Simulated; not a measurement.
# Be5Se, BLYP: a self-consistent calculation at fixed positions

Program: an electronic-structure code (development build), plane waves with its own PAW datasets. The cell is a known structure type with other elements put in, then strained and with its atoms displaced. It was generated, and needn't be a real material.

## Input

Lengths are in Å, energies in eV and positions fractional. Keys for the starting density, mixing and convergence are left out.

```yaml
crystal:
  lattice:
    - [-0.02864, 3.155791, 3.104533]
    - [3.123359, -0.016481, 3.092374]
    - [3.170713, 3.190987, -0.063836]
  atoms:
    - { symbol: Be, position: [0.616186, 0.647011, 0.631119] }
    - { symbol: Be, position: [0.105152, 0.62131, 0.631487] }
    - { symbol: Be, position: [0.595847, 0.635909, 0.136841] }
    - { symbol: Be, position: [0.646898, 0.117754, 0.631369] }
    - { symbol: Se, position: [0.999995, 0.99968, 0.986091] }
    - { symbol: Be, position: [0.26335, 0.227741, 0.256282] }
kpoints:
  mp_grid: { grid: [5, 5, 5], shift: [0.5, 0.5, 0.0] }
magnetization:
  spin_polarized: false
scf:
  occupations: { method: gaussian, width: 0.0161 }
  lower_state_search: "off"
hamiltonian:
  pseudopotentials: { kind: paw }
  xc: blyp
basis:
  ecutwfc: 420
```

## Result

- Free energy: -5941.0023 eV per cell, -990.1670 eV per atom (its zero depends on the PAW datasets)
- Energy extrapolated to zero smearing: -5941.0022 eV per cell
- Valence electrons: 26
- k-points at the start of the run: 63
- Spin: not polarised

Electrons near each atom are the smooth valence density's integral over a sphere (radii in Å: Be 1.31, Se 1.40). The spheres may overlap, only waves up to 11 Å⁻¹ are summed, and the values aren't ionic charges.

| Atom | Electrons |
|---|---|
| Be 1 | 2.15 |
| Be 2 | 2.12 |
| Be 3 | 2.09 |
| Be 4 | 2.15 |
| Se 5 | 15.14 |
| Be 6 | 1.72 |

Long-wave Fourier components of the smooth valence density, as its integral over the cell times exp(-iG·r), in electrons:

| h k l | d, Å | Re | Im |
|---|---|---|---|
| 0 0 1 | 3.703 | 10.8 | 1.53 |
| 1 0 0 | 3.648 | 10.7 | 0.44 |
| 0 1 0 | 3.629 | 11.1 | 0.61 |
| 1 1 1 | 3.603 | 10.8 | 0.56 |
| 1 0 1 | 3.181 | 10.3 | 1.07 |
| 0 1 1 | 3.161 | 10.5 | 0.93 |
| 1 1 0 | 3.129 | 10.5 | -0.01 |
| 1 0 -1 | 2.251 | 9.02 | -0.88 |
| 0 1 -1 | 2.249 | 8.96 | -0.76 |
| 1 1 2 | 2.248 | 8.91 | 1.58 |
| 1 -1 0 | 2.236 | 8.96 | 0.05 |
| 2 1 1 | 2.213 | 8.84 | 0.72 |
| 1 2 1 | 2.197 | 8.73 | 0.88 |
| 1 0 2 | 1.930 | 7.46 | 1.22 |

This state isn't known to be the ground state.
